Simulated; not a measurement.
# InO, r2SCAN: a self-consistent calculation at fixed positions

Program: an electronic-structure code (development build), plane waves with its own PAW datasets. The cell is a known structure type with other elements put in, then strained and with its atoms displaced. It was generated, and needn't be a real material.

## Input

Lengths are in Å, energies in eV and positions fractional. Keys for the starting density, mixing and convergence are left out.

```yaml
crystal:
  lattice:
    - [2.9609, -0.000659, -0.020556]
    - [-0.000659, 2.942264, -0.021603]
    - [-0.020556, -0.021603, 2.980222]
  atoms:
    - { symbol: In, position: [0.543137, 0.393777, 0.417075] }
    - { symbol: O, position: [0.04853, 0.91288, 0.044763] }
kpoints:
  mp_grid: { grid: [6, 6, 6], shift: [0.0, 0.0, 0.0] }
magnetization:
  spin_polarized: false
scf:
  occupations: { method: fermi_dirac }
  lower_state_search: "off"
hamiltonian:
  pseudopotentials: { kind: paw }
  xc: r2scan
basis:
  ecutwfc: 500
```

## Result

- Free energy: -6178.8293 eV per cell, -3089.4147 eV per atom (its zero depends on the PAW datasets)
- Energy extrapolated to zero smearing: -6178.8042 eV per cell
- Valence electrons: 19
- k-points at the start of the run: 112
- Spin: not polarised

Electrons near each atom are the smooth valence density's integral over a sphere (radii in Å: In 1.40, O 0.95). The spheres may overlap, only waves up to 11 Å⁻¹ are summed, and the values aren't ionic charges.

| Atom | Electrons |
|---|---|
| In 1 | 11.47 |
| O 2 | 5.60 |

Long-wave Fourier components of the smooth valence density, as its integral over the cell times exp(-iG·r), in electrons:

| h k l | d, Å | Re | Im |
|---|---|---|---|
| 0 0 1 | 2.980 | -2.21 | -4.92 |
| 1 0 0 | 2.961 | -2.91 | 0.66 |
| 0 1 0 | 2.942 | -2.02 | -2.26 |
| 1 0 -1 | 2.115 | 6.89 | -3.75 |
| 0 1 -1 | 2.109 | 7.29 | 3.15 |
| 1 -1 0 | 2.087 | 5.11 | -6.51 |
| 1 1 0 | 2.086 | 7.80 | 2.73 |
| 1 0 1 | 2.086 | 7.58 | -0.53 |
| 0 1 1 | 2.078 | 4.96 | 5.51 |
| 1 1 -1 | 1.725 | -1.76 | 1.63 |
| 1 -1 1 | 1.710 | -2.45 | -0.56 |
| 1 -1 -1 | 1.709 | 1.51 | 2.48 |
| 1 1 1 | 1.693 | 0.01 | -3.01 |
| 0 0 2 | 1.490 | 2.86 | 1.53 |

This state isn't known to be the ground state.
